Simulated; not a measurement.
# La2Fe2As2O2, r2SCAN +U: a self-consistent calculation at fixed positions

Program: an electronic-structure code (development build), plane waves with its own PAW datasets. The cell is strained, with displaced atoms. It was generated, and needn't be a real material.

## Input

Lengths are in Å, energies in eV and positions fractional. Keys for the starting density, mixing and convergence are left out.

```yaml
crystal:
  lattice:
    - [3.933907, -0.027392, -0.007456]
    - [-0.027392, 3.908882, -0.003884]
    - [-0.016151, -0.008413, 8.553715]
  atoms:
    - { symbol: La, position: [0.254125, 0.232503, 0.13508] }
    - { symbol: La, position: [0.739139, 0.743422, 0.86178] }
    - { symbol: Fe, position: [0.74059, 0.249997, 0.498457], spin: 4.0 }
    - { symbol: Fe, position: [0.26139, 0.745084, 0.50421], spin: 4.0 }
    - { symbol: As, position: [0.250543, 0.255477, 0.649142] }
    - { symbol: As, position: [0.754427, 0.75099, 0.348429] }
    - { symbol: O, position: [0.756774, 0.25067, 0.00772] }
    - { symbol: O, position: [0.248904, 0.739833, 0.003971] }
kpoints:
  mp_grid: { grid: [5, 5, 2], shift: [0.5, 0.0, 0.5] }
magnetization:
  spin_polarized: true
scf:
  occupations: { method: fermi_dirac, width: 0.0189 }
hamiltonian:
  pseudopotentials: { kind: paw }
  xc: r2scan
  hubbard:
    projectors: all-electron-ortho-atomic
    sites: [{ species: Fe, l: d, u_eff: 1.15 }]
basis:
  ecutwfc: 500
```

## Result

- Free energy: -32375.6619 eV per cell, -4046.9577 eV per atom (its zero depends on the PAW datasets)
- Energy extrapolated to zero smearing: -32375.6613 eV per cell
- Valence electrons: 96
- k-points at the start of the run: 25
- Spin: collinear
- Total spin moment of the cell: about 0.4 μB

Electrons near each atom are the smooth valence density's integral over a sphere (radii in Å: La 1.40, Fe 1.40, As 1.40, O 0.95). The spheres may overlap, only waves up to 11 Å⁻¹ are summed, and the values aren't ionic charges. The spin moments are the program's own, from other spheres that don't overlap.

| Atom | Electrons | Spin moment, μB |
|---|---|---|
| La 1 | 8.47 | 0.00 |
| La 2 | 8.37 | 0.00 |
| Fe 3 | 15.91 | 2.74 |
| Fe 4 | 15.96 | -2.47 |
| As 5 | 14.61 | 0.04 |
| As 6 | 14.56 | 0.03 |
| O 7 | 5.83 | 0.00 |
| O 8 | 5.83 | 0.01 |

Long-wave Fourier components of the smooth valence density, as its integral over the cell times exp(-iG·r), in electrons:

| h k l | d, Å | Re | Im |
|---|---|---|---|
| 0 0 1 | 8.554 | -23.0 | -0.19 |
| 0 0 2 | 4.277 | 27.8 | -1.43 |
| 1 0 0 | 3.934 | -1.72 | -0.07 |
| 0 1 0 | 3.909 | -0.68 | 0.05 |
| 1 0 -1 | 3.579 | -9.47 | 0.54 |
| 1 0 1 | 3.569 | 12.3 | -0.44 |
| 0 1 -1 | 3.558 | -9.26 | 1.00 |
| 0 1 1 | 3.552 | 10.2 | -0.95 |
| 1 0 -2 | 2.901 | 25.7 | -0.57 |
| 1 0 2 | 2.890 | -28.1 | -0.28 |
| 0 1 -2 | 2.888 | 25.0 | -0.29 |
| 0 1 2 | 2.882 | -26.1 | -0.57 |
| 0 0 3 | 2.851 | -0.94 | -0.16 |
| 1 -1 0 | 2.792 | -4.21 | 0.58 |

This state isn't known to be the ground state.
